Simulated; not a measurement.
# Lu2Ge2Au2, r2SCAN: a self-consistent calculation at fixed positions

Program: an electronic-structure code (development build), plane waves with its own PAW datasets. The cell is a known structure type with other elements put in, at an estimated volume. It was generated, and needn't be a real material.

## Input

Lengths are in Å, energies in eV and positions fractional. Keys for the starting density, mixing and convergence are left out.

```yaml
crystal:
  lattice:
    - [2.165539, 3.750824, 0.0]
    - [-2.165539, 3.750824, 0.0]
    - [0.0, 0.0, 7.258388]
  atoms:
    - { symbol: Lu, position: [0.0, 0.0, 0.0] }
    - { symbol: Lu, position: [0.0, 0.0, 0.5] }
    - { symbol: Ge, position: [0.3333, 0.3334, 0.295] }
    - { symbol: Ge, position: [0.3334, 0.3333, 0.705] }
    - { symbol: Au, position: [0.6667, 0.6666, 0.222] }
    - { symbol: Au, position: [0.6666, 0.6667, 0.778] }
kpoints:
  mp_grid: { grid: [5, 5, 3], shift: [0.0, 0.0, 0.0] }
magnetization:
  spin_polarized: false
scf:
  occupations: { method: tetrahedron }
  lower_state_search: "off"
hamiltonian:
  pseudopotentials: { kind: paw }
  xc: r2scan
basis:
  ecutwfc: 500
```

## Result

- Free energy: -64425.0060 eV per cell, -10737.5010 eV per atom (its zero depends on the PAW datasets)
- Valence electrons: 116
- k-points at the start of the run: 24
- Spin: not polarised

Electrons near each atom are the smooth valence density's integral over a sphere (radii in Å: Lu 1.40, Ge 1.40, Au 1.40). The spheres may overlap, only waves up to 11 Å⁻¹ are summed, and the values aren't ionic charges.

| Atom | Electrons |
|---|---|
| Lu 1 | 22.79 |
| Lu 2 | 22.85 |
| Ge 3 | 13.21 |
| Ge 4 | 13.21 |
| Au 5 | 18.10 |
| Au 6 | 18.10 |

Long-wave Fourier components of the smooth valence density, as the integral over the cell of the density times exp(-iG·r), in electrons:

| h k l | d, Å | Re | Im |
|---|---|---|---|
| 0 0 1 | 7.258 | -1.16 | 0.00 |
| 1 1 0 | 3.751 | 13.7 | -5.20 |
| 0 1 0 | 3.751 | 13.7 | 5.20 |
| 1 0 0 | 3.751 | 13.7 | 5.20 |
| 0 0 2 | 3.629 | -5.54 | 0.00 |
| 1 1 1 | 3.332 | 0.62 | -8.90 |
| 1 1 -1 | 3.332 | 0.62 | -8.90 |
| 0 1 1 | 3.332 | 0.62 | 8.91 |
| 0 1 -1 | 3.332 | 0.62 | 8.88 |
| 1 0 1 | 3.332 | 0.62 | 8.88 |
| 1 0 -1 | 3.332 | 0.62 | 8.91 |
| 1 1 2 | 2.608 | 48.4 | 3.51 |
| 1 1 -2 | 2.608 | 48.4 | 3.51 |
| 0 1 2 | 2.608 | 48.4 | -3.51 |

This state isn't known to be the ground state.
